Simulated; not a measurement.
# Sn4Cu4La2, PBE +U: a self-consistent calculation at fixed positions

Program: an electronic-structure code (development build), plane waves with its own PAW datasets. The cell is strained, with displaced atoms. It was generated, and needn't be a real material.

## Input

Lengths are in Å, energies in eV and positions fractional. Keys for the starting density, mixing and convergence are left out.

```yaml
crystal:
  lattice:
    - [4.575782, 0.028073, 0.002606]
    - [0.028073, 4.546006, -0.005339]
    - [0.006135, -0.012569, 10.700884]
  atoms:
    - { symbol: Sn, position: [0.970237, 0.52531, 0.888912] }
    - { symbol: Sn, position: [0.515661, 0.986319, 0.121523] }
    - { symbol: Cu, position: [0.029605, 0.473578, 0.63123] }
    - { symbol: Cu, position: [0.485515, 0.038117, 0.374773] }
    - { symbol: La, position: [0.013249, 0.498393, 0.237406] }
    - { symbol: La, position: [0.494458, 0.979798, 0.766942] }
    - { symbol: Sn, position: [0.020768, 0.004053, 0.506652] }
    - { symbol: Sn, position: [0.516994, 0.498565, 0.507628] }
    - { symbol: Cu, position: [0.012814, 0.021146, 0.01952] }
    - { symbol: Cu, position: [0.528303, 0.509705, 0.008579] }
kpoints:
  mp_grid: { grid: [4, 4, 2], shift: [0.5, 0.0, 0.0] }
magnetization:
  spin_polarized: false
scf:
  occupations: { method: methfessel_paxton, width: 0.0663 }
  lower_state_search: "off"
hamiltonian:
  pseudopotentials: { kind: paw }
  xc: pbe
  hubbard:
    projectors: all-electron-ortho-atomic
    sites: [{ species: Cu, l: d, u: 1.96, j: 0.9 }]
basis:
  ecutwfc: 420
```

## Result

- Free energy: -63101.1531 eV per cell, -6310.1153 eV per atom (its zero depends on the PAW datasets)
- Energy extrapolated to zero smearing: -63101.1526 eV per cell
- Valence electrons: 154
- k-points at the start of the run: 16
- Spin: not polarised

Electrons near each atom are the smooth valence density's integral over a sphere (radii in Å: Sn 1.40, Cu 1.40, La 1.40). The spheres may overlap, only waves up to 11 Å⁻¹ are summed, and the values aren't ionic charges.

| Atom | Electrons |
|---|---|
| Sn 1 | 12.41 |
| Sn 2 | 12.49 |
| Cu 3 | 18.61 |
| Cu 4 | 18.57 |
| La 5 | 8.13 |
| La 6 | 8.12 |
| Sn 7 | 12.36 |
| Sn 8 | 12.36 |
| Cu 9 | 18.63 |
| Cu 10 | 18.69 |

Eigenvalues of the Hubbard occupation matrices (for one spin):

- Cu 3 3d: 0.96 0.97 0.98 0.98 0.98
- Cu 4 3d: 0.96 0.97 0.98 0.98 0.98
- Cu 9 3d: 0.96 0.97 0.97 0.98 0.99
- Cu 10 3d: 0.96 0.97 0.97 0.98 0.99

Long-wave Fourier components of the smooth valence density, as its integral over the cell times exp(-iG·r), in electrons:

| h k l | d, Å | Re | Im |
|---|---|---|---|
| 0 0 1 | 10.701 | 6.37 | -2.27 |
| 0 0 2 | 5.350 | 43.0 | -7.84 |
| 1 0 0 | 4.575 | -0.19 | -1.00 |
| 0 1 0 | 4.546 | -0.34 | -4.90 |
| 1 0 1 | 4.209 | 1.26 | 30.7 |
| 1 0 -1 | 4.205 | 0.58 | -16.5 |
| 0 1 -1 | 4.187 | 1.56 | 31.6 |
| 0 1 1 | 4.180 | -2.98 | -20.0 |
| 0 0 3 | 3.567 | 21.2 | -5.79 |
| 1 0 2 | 3.479 | -2.49 | -14.0 |
| 1 0 -2 | 3.475 | 2.06 | 18.9 |
| 0 1 -2 | 3.468 | -0.31 | -13.5 |
| 0 1 2 | 3.460 | -0.50 | 10.7 |
| 1 1 0 | 3.245 | -9.49 | -7.01 |

This state isn't known to be the ground state.
